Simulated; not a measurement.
# Cu4CaP2Al7, PBE: a self-consistent calculation at fixed positions

Program: an electronic-structure code (development build), plane waves with its own PAW datasets. The cell is a stack of two films. It was generated, and needn't be a real material.

## Input

Lengths are in Å, energies in eV and positions fractional. Keys for the starting density, mixing and convergence are left out.

```yaml
crystal:
  lattice:
    - [3.423972, 0.113567, -0.029162]
    - [1.810338, 3.084798, -0.063758]
    - [-0.190454, -0.370854, 22.597856]
  atoms:
    - { symbol: Cu, position: [0.555626, 0.530184, 0.267324] }
    - { symbol: Cu, position: [0.225737, 0.211813, 0.329847] }
    - { symbol: Cu, position: [0.80686, 0.883305, 0.216484] }
    - { symbol: Cu, position: [0.817792, 0.862097, 0.376611] }
    - { symbol: Ca, position: [0.567743, 0.494603, 0.069396] }
    - { symbol: P, position: [0.501115, 0.536296, 0.405086] }
    - { symbol: P, position: [0.193777, 0.239935, 0.188179] }
    - { symbol: Al, position: [0.262427, 0.182263, 0.50889] }
    - { symbol: Al, position: [0.587465, 0.472987, 0.581086] }
    - { symbol: Al, position: [0.984583, 0.81092, 0.656216] }
    - { symbol: Al, position: [0.182255, 0.165046, 0.72622] }
    - { symbol: Al, position: [0.528817, 0.560548, 0.790587] }
    - { symbol: Al, position: [0.971954, 0.810284, 0.871525] }
    - { symbol: Al, position: [0.306892, 0.126997, 0.930702] }
kpoints:
  mp_grid: { grid: [6, 6, 1], shift: [0.0, 0.5, 0.0] }
magnetization:
  spin_polarized: false
scf:
  occupations: { method: fermi_dirac }
  lower_state_search: "off"
hamiltonian:
  pseudopotentials: { kind: paw }
  xc: pbe
basis:
  ecutwfc: 420
```

## Result

- Free energy: -33583.1830 eV per cell, -2398.7988 eV per atom (its zero depends on the PAW datasets)
- Energy extrapolated to zero smearing: -33583.0811 eV per cell
- Valence electrons: 117
- k-points at the start of the run: 18
- Spin: not polarised

Electrons near each atom are the smooth valence density's integral over a sphere (radii in Å: Cu 1.40, Ca 1.40, P 1.39, Al 1.40). The spheres may overlap, only waves up to 11 Å⁻¹ are summed, and the values aren't ionic charges.

| Atom | Electrons |
|---|---|
| Cu 1 | 18.91 |
| Cu 2 | 19.23 |
| Cu 3 | 19.79 |
| Cu 4 | 19.94 |
| Ca 5 | 8.41 |
| P 6 | 5.18 |
| P 7 | 5.50 |
| Al 8 | 1.92 |
| Al 9 | 2.26 |
| Al 10 | 2.29 |
| Al 11 | 2.47 |
| Al 12 | 2.32 |
| Al 13 | 2.41 |
| Al 14 | 2.15 |

Long-wave Fourier components of the smooth valence density, as its integral over the cell times exp(-iG·r), in electrons:

| h k l | d, Å | Re | Im |
|---|---|---|---|
| 0 0 1 | 22.587 | -16.1 | -65.4 |
| 0 0 2 | 11.293 | -40.5 | 24.7 |
| 0 0 3 | 7.529 | 23.0 | 12.0 |
| 0 0 4 | 5.647 | -1.46 | -10.7 |
| 0 0 5 | 4.517 | 8.54 | -1.79 |
| 0 0 6 | 3.764 | -9.47 | -26.0 |
| 0 0 7 | 3.227 | -26.1 | 8.73 |
| 1 1 0 | 3.062 | -7.34 | 10.1 |
| 1 1 -1 | 3.046 | 2.22 | -12.7 |
| 1 1 1 | 3.022 | 19.2 | 3.00 |
| 0 1 0 | 3.022 | 2.45 | 7.67 |
| 0 1 -1 | 3.008 | -13.4 | 2.49 |
| 0 1 1 | 2.983 | -1.82 | -2.95 |
| 1 1 -2 | 2.978 | 7.41 | 11.6 |

This state isn't known to be the ground state.
